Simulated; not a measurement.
# Cu2Cs2S4, r2SCAN: a self-consistent calculation at fixed positions

Program: an electronic-structure code (development build), plane waves with its own PAW datasets. The cell is a known structure type with other elements put in, at an estimated volume. It was generated, and needn't be a real material.

## Input

Lengths are in Å, energies in eV and positions fractional. Keys for the starting density, mixing and convergence are left out.

```yaml
crystal:
  lattice:
    - [3.67720594, 5.9431719, 0.0]
    - [3.67720594, -5.9431719, 0.0]
    - [2.10081093, 0.0, -5.14789405]
  atoms:
    - { symbol: Cu, position: [0.0, 0.0, 0.75], spin: 1.0 }
    - { symbol: Cu, position: [0.0, 0.0, 0.25], spin: 1.0 }
    - { symbol: Cs, position: [0.354, 0.646, 0.75], spin: 0.0 }
    - { symbol: Cs, position: [0.646, 0.354, 0.25], spin: 0.0 }
    - { symbol: S, position: [0.299, 0.079, 0.93], spin: 0.0 }
    - { symbol: S, position: [0.921, 0.701, 0.57], spin: 0.0 }
    - { symbol: S, position: [0.701, 0.921, 0.07], spin: 0.0 }
    - { symbol: S, position: [0.079, 0.299, 0.43], spin: 0.0 }
kpoints:
  mp_grid: { grid: [3, 3, 4], shift: [0.5, 0.5, 0.0] }
magnetization:
  spin_polarized: true
scf:
  occupations: { method: fermi_dirac, width: 0.0904 }
hamiltonian:
  pseudopotentials: { kind: paw }
  xc: r2scan
total_charge: -2
basis:
  ecutwfc: 500
```

## Result

- Free energy: -28251.2778 eV per cell, -3531.4097 eV per atom (its zero depends on the PAW datasets)
- Energy extrapolated to zero smearing: -28251.1941 eV per cell
- Valence electrons: 82
- k-points at the start of the run: 14
- Spin: collinear
- Total spin moment of the cell: about 1.4 μB

Electrons near each atom are the smooth valence density's integral over a sphere (radii in Å: Cu 1.40, Cs 1.40, S 1.32). The spheres may overlap, only waves up to 11 Å⁻¹ are summed, and the values aren't ionic charges. The spin moments are the program's own, from other spheres that don't overlap.

| Atom | Electrons | Spin moment, μB |
|---|---|---|
| Cu 1 | 18.83 | 0.26 |
| Cu 2 | 18.83 | 0.26 |
| Cs 3 | 6.73 | 0.00 |
| Cs 4 | 6.73 | 0.00 |
| S 5 | 5.41 | 0.13 |
| S 6 | 5.41 | 0.13 |
| S 7 | 5.41 | 0.13 |
| S 8 | 5.41 | 0.13 |

Long-wave Fourier components of the smooth valence density, as its integral over the cell times exp(-iG·r), in electrons:

| h k l | d, Å | Re | Im |
|---|---|---|---|
| 1 -1 0 | 5.943 | 35.5 | 0.00 |
| 0 1 0 | 5.908 | 32.9 | 0.00 |
| 1 0 0 | 5.908 | 32.9 | 0.00 |
| 0 1 1 | 4.723 | -0.86 | 0.00 |
| 1 0 1 | 4.723 | 0.86 | 0.00 |
| 1 -1 1 | 3.891 | -2.22 | 0.00 |
| 1 -1 -1 | 3.891 | 2.22 | 0.00 |
| 1 -2 0 | 3.425 | 35.2 | 0.00 |
| 2 -1 0 | 3.425 | 35.2 | 0.00 |
| 1 1 0 | 3.405 | 28.7 | 0.00 |
| 0 1 -1 | 3.372 | 14.1 | 0.00 |
| 1 0 -1 | 3.372 | -14.1 | 0.00 |
| 1 -2 -1 | 3.140 | 4.39 | 0.00 |
| 2 -1 1 | 3.140 | -4.39 | 0.00 |

This state isn't known to be the ground state.
